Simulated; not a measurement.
# La2W2B2O6, a composed functional: a self-consistent calculation at fixed positions

Program: an electronic-structure code (development build), plane waves with its own PAW datasets. The cell is a known structure type with other elements put in, then strained and with its atoms displaced. It was generated, and needn't be a real material.

## Input

Lengths are in Å, energies in eV and positions fractional. Keys for the starting density, mixing and convergence are left out.

```yaml
crystal:
  lattice:
    - [5.534809, -0.002501, -0.006891]
    - [2.714207, 4.917278, -0.02273]
    - [2.169139, 1.763378, 6.495465]
  atoms:
    - { symbol: La, position: [0.70303, 0.134393, 0.181337] }
    - { symbol: La, position: [0.26799, 0.867072, 0.833306] }
    - { symbol: W, position: [0.349488, 0.728806, 0.355028] }
    - { symbol: W, position: [0.649345, 0.290269, 0.640758] }
    - { symbol: B, position: [0.082318, 0.386773, 0.271384] }
    - { symbol: B, position: [0.923853, 0.587422, 0.742338] }
    - { symbol: O, position: [0.153531, 0.678618, 0.204444] }
    - { symbol: O, position: [0.865698, 0.291505, 0.811004] }
    - { symbol: O, position: [0.311509, 0.115388, 0.251139] }
    - { symbol: O, position: [0.660378, 0.911076, 0.737838] }
    - { symbol: O, position: [0.262342, 0.57711, 0.631486] }
    - { symbol: O, position: [0.721643, 0.418947, 0.340429] }
kpoints:
  mp_grid: { grid: [4, 4, 3], shift: [0.5, 0.5, 0.5] }
magnetization:
  spin_polarized: false
scf:
  occupations: { method: fermi_dirac }
  lower_state_search: "off"
hamiltonian:
  pseudopotentials: { kind: paw }
  xc: { exchange: r2scan, correlation: pbe }
basis:
  ecutwfc: 500
```

## Result

- Free energy: -37036.2144 eV per cell, -3086.3512 eV per atom (its zero depends on the PAW datasets)
- Energy extrapolated to zero smearing: -37036.0808 eV per cell
- Valence electrons: 92
- k-points at the start of the run: 24
- Spin: not polarised

Electrons near each atom are the smooth valence density's integral over a sphere (radii in Å: La 1.40, W 1.40, B 1.15, O 0.95). The spheres may overlap, only waves up to 11 Å⁻¹ are summed, and the values aren't ionic charges.

| Atom | Electrons |
|---|---|
| La 1 | 8.44 |
| La 2 | 8.39 |
| W 3 | 13.39 |
| W 4 | 13.06 |
| B 5 | 3.12 |
| B 6 | 2.66 |
| O 7 | 5.82 |
| O 8 | 5.83 |
| O 9 | 5.98 |
| O 10 | 5.81 |
| O 11 | 5.90 |
| O 12 | 5.86 |

Long-wave Fourier components of the smooth valence density, as its integral over the cell times exp(-iG·r), in electrons:

| h k l | d, Å | Re | Im |
|---|---|---|---|
| 0 0 1 | 6.505 | -11.2 | -1.30 |
| 1 0 0 | 4.785 | -11.2 | -1.16 |
| 0 1 0 | 4.752 | -2.63 | -1.17 |
| 1 1 1 | 4.576 | -9.58 | -0.46 |
| 1 1 0 | 4.424 | 24.2 | -0.18 |
| 0 1 1 | 4.419 | 14.3 | 0.15 |
| 1 0 1 | 4.187 | -3.00 | 1.12 |
| 1 0 -1 | 3.590 | 19.7 | -0.99 |
| 0 1 -1 | 3.438 | 5.09 | -1.25 |
| 1 1 2 | 3.303 | 24.4 | 1.55 |
| 0 0 2 | 3.252 | -30.0 | 0.39 |
| 1 1 -1 | 3.136 | -5.77 | -0.71 |
| 0 1 2 | 3.080 | -13.0 | 2.38 |
| 1 0 2 | 2.915 | 7.04 | 0.94 |

This state isn't known to be the ground state.
